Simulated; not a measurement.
# Mg2Se6P8In2, PBE: a self-consistent calculation at fixed positions

Program: an electronic-structure code (development build), plane waves with its own PAW datasets. The cell is a stack of two films. It was generated, and needn't be a real material.

## Input

Lengths are in Å, energies in eV and positions fractional. Keys for the starting density, mixing and convergence are left out.

```yaml
crystal:
  lattice:
    - [5.887844, -0.093339, -0.063885]
    - [0.119448, -7.361318, -0.200769]
    - [-0.101472, 0.249184, 9.168498]
  atoms:
    - { symbol: Mg, position: [0.14649, 0.252434, 0.044387] }
    - { symbol: Mg, position: [0.674553, 0.143124, 0.225259] }
    - { symbol: Se, position: [0.989607, 0.730492, 0.52333] }
    - { symbol: Se, position: [0.9898, 0.970536, 0.143583] }
    - { symbol: Se, position: [0.459603, 0.850002, 0.3359] }
    - { symbol: Se, position: [0.341098, 0.348873, 0.330985] }
    - { symbol: Se, position: [0.818486, 0.476365, 0.143003] }
    - { symbol: Se, position: [0.828501, 0.238869, 0.520106] }
    - { symbol: P, position: [0.166954, 0.90006, 0.365112] }
    - { symbol: P, position: [0.167467, 0.156692, 0.481676] }
    - { symbol: In, position: [0.418812, 0.783003, 0.895242] }
    - { symbol: In, position: [0.878604, 0.29706, 0.878567] }
    - { symbol: P, position: [0.377012, 0.299329, 0.910394] }
    - { symbol: P, position: [0.912792, 0.581271, 0.723353] }
    - { symbol: P, position: [0.921041, 0.013365, 0.702037] }
    - { symbol: P, position: [0.874113, 0.815271, 0.8524] }
    - { symbol: P, position: [0.312848, 0.577033, 0.697014] }
    - { symbol: P, position: [0.321104, 0.056979, 0.675588] }
kpoints:
  mp_grid: { grid: [3, 3, 2], shift: [0.5, 0.0, 0.0] }
magnetization:
  spin_polarized: false
scf:
  occupations: { method: fermi_dirac }
  lower_state_search: "off"
hamiltonian:
  pseudopotentials: { kind: paw }
  xc: pbe
basis:
  ecutwfc: 420
```

## Result

- Free energy: -53894.5944 eV per cell, -2994.1441 eV per atom (its zero depends on the PAW datasets)
- Energy extrapolated to zero smearing: -53894.4875 eV per cell
- Valence electrons: 182
- k-points at the start of the run: 10
- Spin: not polarised

Electrons near each atom are the smooth valence density's integral over a sphere (radii in Å: Mg 1.40, Se 1.40, P 1.39, In 1.40). The spheres may overlap, only waves up to 11 Å⁻¹ are summed, and the values aren't ionic charges.

| Atom | Electrons |
|---|---|
| Mg 1 | 9.99 |
| Mg 2 | 9.07 |
| Se 3 | 15.24 |
| Se 4 | 15.19 |
| Se 5 | 15.67 |
| Se 6 | 15.01 |
| Se 7 | 14.92 |
| Se 8 | 15.23 |
| P 9 | 6.20 |
| P 10 | 5.34 |
| In 11 | 11.45 |
| In 12 | 11.64 |
| P 13 | 4.53 |
| P 14 | 4.97 |
| P 15 | 4.83 |
| P 16 | 4.95 |
| P 17 | 4.32 |
| P 18 | 4.49 |

Long-wave Fourier components of the smooth valence density, as its integral over the cell times exp(-iG·r), in electrons:

| h k l | d, Å | Re | Im |
|---|---|---|---|
| 0 0 1 | 9.157 | -4.00 | -23.5 |
| 0 1 0 | 7.351 | 10.4 | -14.7 |
| 0 1 -1 | 5.889 | 5.55 | -0.34 |
| 1 0 0 | 5.885 | 26.5 | 5.16 |
| 0 1 1 | 5.587 | -14.6 | -15.7 |
| 1 0 -1 | 4.997 | 2.80 | -5.17 |
| 1 0 1 | 4.905 | 0.51 | 14.3 |
| 1 1 0 | 4.665 | 12.0 | -15.2 |
| 0 0 2 | 4.578 | 1.48 | 5.11 |
| 1 -1 0 | 4.526 | -10.6 | 2.28 |
| 1 1 -1 | 4.245 | -5.04 | -24.3 |
| 1 -1 1 | 4.085 | 3.32 | -0.04 |
| 1 1 1 | 4.074 | 1.47 | -20.1 |
| 1 -1 -1 | 4.029 | 14.2 | 16.2 |

This state isn't known to be the ground state.
